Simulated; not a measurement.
# TlClO4, a composed functional: a self-consistent calculation at fixed positions

Program: an electronic-structure code (development build), plane waves with its own PAW datasets. The cell is a known structure type with other elements put in, at an estimated volume. It was generated, and needn't be a real material.

## Input

Lengths are in Å, energies in eV and positions fractional. Keys for the starting density, mixing and convergence are left out.

```yaml
crystal:
  lattice:
    - [-2.572798, 2.572798, 3.487961]
    - [2.572798, -2.572798, 3.487961]
    - [2.572798, 2.572798, -3.487961]
  atoms:
    - { symbol: Tl, position: [0.5, 0.5, 0.0] }
    - { symbol: Cl, position: [0.0, 0.0, 0.0] }
    - { symbol: O, position: [0.2912, 0.2912, 0.3306] }
    - { symbol: O, position: [0.7088, 0.0394, 0.0] }
    - { symbol: O, position: [0.9606, 0.9606, 0.6694] }
    - { symbol: O, position: [0.0394, 0.7088, 0.0] }
kpoints:
  mp_grid: { grid: [3, 3, 3], shift: [0, 0, 0] }
magnetization:
  spin_polarized: false
scf:
  occupations: { method: fermi_dirac }
hamiltonian:
  pseudopotentials: { kind: paw }
  xc:
    exchange: hjs_pbesol
    correlation: pbesol
    exx: { coeff: 0.226, omega: 0.231 }
basis:
  ecutwfc: 420
```

## Result

The hybrid ran on the mesh above. Its free energy and density were then corrected to a 4×4×5 mesh, by adding the change that a PBEsol run showed between the two meshes.

- Free energy: -14639.9453 eV per cell, -2439.9909 eV per atom (its zero depends on the PAW datasets)
- Valence electrons: 44
- k-points at the start of the run: 6
- Spin: not polarised

Electrons near each atom are the smooth valence density's integral over a sphere (radii in Å: Tl 1.40, Cl 1.28, O 0.95). The spheres may overlap, only waves up to 11 Å⁻¹ are summed, and the values aren't ionic charges.

| Atom | Electrons |
|---|---|
| Tl 1 | 11.21 |
| Cl 2 | 10.03 |
| O 3 | 5.88 |
| O 4 | 5.88 |
| O 5 | 5.88 |
| O 6 | 5.88 |

Long-wave Fourier components of the smooth valence density, as its integral over the cell times exp(-iG·r), in electrons:

| h k l | d, Å | Re | Im |
|---|---|---|---|
| 0 1 0 | 4.141 | 2.58 | 0.00 |
| 0 1 -1 | 4.141 | 2.58 | 0.00 |
| 1 0 0 | 4.141 | 2.58 | 0.00 |
| 1 0 -1 | 4.141 | 2.58 | 0.00 |
| 0 0 1 | 3.639 | 17.1 | 0.00 |
| 1 -1 0 | 3.639 | 17.1 | 0.00 |
| 1 1 -1 | 3.488 | 11.4 | 0.00 |
| 1 -1 1 | 2.573 | 0.60 | 0.00 |
| 1 -1 -1 | 2.573 | 0.60 | 0.00 |
| 0 2 -1 | 2.518 | 7.82 | -11.5 |
| 1 1 0 | 2.518 | 7.82 | 11.5 |
| 1 1 -2 | 2.518 | 7.82 | 11.5 |
| 2 0 -1 | 2.518 | 7.82 | -11.5 |
| 0 1 1 | 2.185 | -5.29 | 7.26 |

This state isn't known to be the ground state.
